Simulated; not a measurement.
# CoAl8N9, r2SCAN: a self-consistent calculation at fixed positions

Program: an electronic-structure code (development build), plane waves with its own PAW datasets. The cell is a slab in vacuum. It was generated, and needn't be a real material.

## Input

Lengths are in Å, energies in eV and positions fractional. Keys for the starting density, mixing and convergence are left out.

```yaml
crystal:
  lattice:
    - [9.49925403, 0.0, 0.0]
    - [-4.74962701, 8.2265953, 0.0]
    - [0.0, 0.0, 12.0]
  atoms:
    - { symbol: Co, position: [0.0, 0.0, 0.5], spin: 4.0 }
    - { symbol: Al, position: [0.0, 0.333333333, 0.5] }
    - { symbol: Al, position: [0.0, 0.666666667, 0.5] }
    - { symbol: Al, position: [0.333333333, 0.0, 0.5] }
    - { symbol: Al, position: [0.333333333, 0.333333333, 0.5] }
    - { symbol: Al, position: [0.333333333, 0.666666667, 0.5] }
    - { symbol: Al, position: [0.666666667, 0.0, 0.5] }
    - { symbol: Al, position: [0.666666667, 0.333333333, 0.5] }
    - { symbol: Al, position: [0.666666667, 0.666666667, 0.5] }
    - { symbol: "N", position: [0.111111111, 0.222222222, 0.5] }
    - { symbol: "N", position: [0.111111111, 0.555555556, 0.5] }
    - { symbol: "N", position: [0.111111111, 0.888888889, 0.5] }
    - { symbol: "N", position: [0.444444444, 0.222222222, 0.5] }
    - { symbol: "N", position: [0.444444444, 0.555555556, 0.5] }
    - { symbol: "N", position: [0.444444444, 0.888888889, 0.5] }
    - { symbol: "N", position: [0.777777778, 0.222222222, 0.5] }
    - { symbol: "N", position: [0.777777778, 0.555555556, 0.5] }
    - { symbol: "N", position: [0.777777778, 0.888888889, 0.5] }
kpoints:
  mp_grid: { grid: [3, 3, 1], shift: [0.0, 0.0, 0.0] }
magnetization:
  spin_polarized: true
scf:
  occupations: { method: fermi_dirac }
hamiltonian:
  pseudopotentials: { kind: paw }
  xc: r2scan
basis:
  ecutwfc: 500
```

## Result

- Free energy: -12932.4644 eV per cell, -718.4702 eV per atom (its zero depends on the PAW datasets)
- Energy extrapolated to zero smearing: -12932.4643 eV per cell
- Valence electrons: 86
- k-points at the start of the run: 3
- Spin: collinear
- Total spin moment of the cell: about 4.0 μB

Electrons near each atom are the smooth valence density's integral over a sphere (radii in Å: Co 1.39, Al 1.40, N 1.02). The spheres may overlap, only waves up to 11 Å⁻¹ are summed, and the values aren't ionic charges. The spin moments are the program's own, from other spheres that don't overlap.

| Atom | Electrons | Spin moment, μB |
|---|---|---|
| Co 1 | 17.20 | 2.63 |
| Al 2 | 3.20 | 0.01 |
| Al 3 | 3.20 | 0.01 |
| Al 4 | 3.20 | 0.01 |
| Al 5 | 3.20 | 0.01 |
| Al 6 | 3.20 | 0.00 |
| Al 7 | 3.20 | 0.01 |
| Al 8 | 3.20 | 0.00 |
| Al 9 | 3.20 | 0.01 |
| N 10 | 5.07 | 0.21 |
| N 11 | 5.10 | 0.02 |
| N 12 | 5.07 | 0.21 |
| N 13 | 5.10 | 0.00 |
| N 14 | 5.10 | 0.02 |
| N 15 | 5.10 | 0.02 |
| N 16 | 5.10 | 0.00 |
| N 17 | 5.10 | 0.00 |
| N 18 | 5.07 | 0.21 |

Long-wave Fourier components of the smooth valence density, as its integral over the cell times exp(-iG·r), in electrons:

| h k l | d, Å | Re | Im |
|---|---|---|---|
| 0 0 1 | 12.000 | -82.4 | 0.00 |
| 1 0 0 | 8.227 | 13.8 | 0.02 |
| 0 1 0 | 8.227 | 13.8 | -0.02 |
| 1 -1 0 | 8.227 | 13.8 | -0.02 |
| 0 1 1 | 6.785 | -13.6 | 0.01 |
| 0 1 -1 | 6.785 | -13.6 | 0.01 |
| 1 0 1 | 6.785 | -13.6 | -0.01 |
| 1 0 -1 | 6.785 | -13.6 | -0.01 |
| 1 -1 1 | 6.785 | -13.6 | 0.01 |
| 1 -1 -1 | 6.785 | -13.6 | 0.01 |
| 0 0 2 | 6.000 | 73.0 | 0.00 |
| 0 1 2 | 4.848 | 13.1 | -0.01 |
| 0 1 -2 | 4.848 | 13.1 | -0.01 |
| 1 0 2 | 4.848 | 13.1 | 0.01 |

This state isn't known to be the ground state.
